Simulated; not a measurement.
# Ir2B2Ba, r2SCAN: a self-consistent calculation at fixed positions

Program: an electronic-structure code (development build), plane waves with its own PAW datasets. The cell is disordered. It was generated, and needn't be a real material.

## Input

Lengths are in Å, energies in eV and positions fractional. Keys for the starting density, mixing and convergence are left out.

```yaml
crystal:
  lattice:
    - [4.569398, 1.147222, 0.497351]
    - [-1.662817, 4.105242, 0.269876]
    - [0.767971, -0.839573, 4.366025]
  atoms:
    - { symbol: Ir, position: [0.748776, 0.108562, 0.827984] }
    - { symbol: Ir, position: [0.282227, 0.405696, 0.572014] }
    - { symbol: B, position: [0.34679, 0.926925, 0.627601] }
    - { symbol: B, position: [0.697688, 0.584156, 0.744215] }
    - { symbol: Ba, position: [0.004157, 0.746247, 0.201016] }
kpoints:
  mp_grid: { grid: [4, 4, 4], shift: [0.0, 0.5, 0.5] }
magnetization:
  spin_polarized: false
scf:
  occupations: { method: fermi_dirac }
  lower_state_search: "off"
hamiltonian:
  pseudopotentials: { kind: paw }
  xc: r2scan
basis:
  ecutwfc: 500
```

## Result

- Free energy: -30171.8669 eV per cell, -6034.3734 eV per atom (its zero depends on the PAW datasets)
- Energy extrapolated to zero smearing: -30171.8046 eV per cell
- Valence electrons: 50
- k-points at the start of the run: 32
- Spin: not polarised

Electrons near each atom are the smooth valence density's integral over a sphere (radii in Å: Ir 1.40, B 1.15, Ba 1.40). The spheres may overlap, only waves up to 11 Å⁻¹ are summed, and the values aren't ionic charges.

| Atom | Electrons |
|---|---|
| Ir 1 | 15.96 |
| Ir 2 | 15.97 |
| B 3 | 2.57 |
| B 4 | 2.60 |
| Ba 5 | 7.57 |

Long-wave Fourier components of the smooth valence density, as its integral over the cell times exp(-iG·r), in electrons:

| h k l | d, Å | Re | Im |
|---|---|---|---|
| 1 0 0 | 4.599 | 1.38 | 0.38 |
| 0 0 1 | 4.349 | -5.34 | 15.2 |
| 0 1 0 | 4.347 | -0.77 | -7.80 |
| 1 0 1 | 3.538 | -1.87 | 9.85 |
| 0 1 -1 | 3.341 | -0.22 | -0.27 |
| 1 -1 0 | 3.322 | 0.48 | 10.3 |
| 1 -1 1 | 3.057 | -20.9 | -5.50 |
| 1 1 0 | 3.018 | 2.04 | 18.2 |
| 1 0 -1 | 2.882 | 7.99 | 18.3 |
| 0 1 1 | 2.863 | 19.3 | 5.36 |
| 1 1 1 | 2.511 | -0.19 | 0.36 |
| 1 1 -1 | 2.449 | 10.1 | -5.12 |
| 1 -1 -1 | 2.357 | 1.92 | -0.66 |
| 2 0 0 | 2.300 | -13.0 | 2.89 |

This state isn't known to be the ground state.
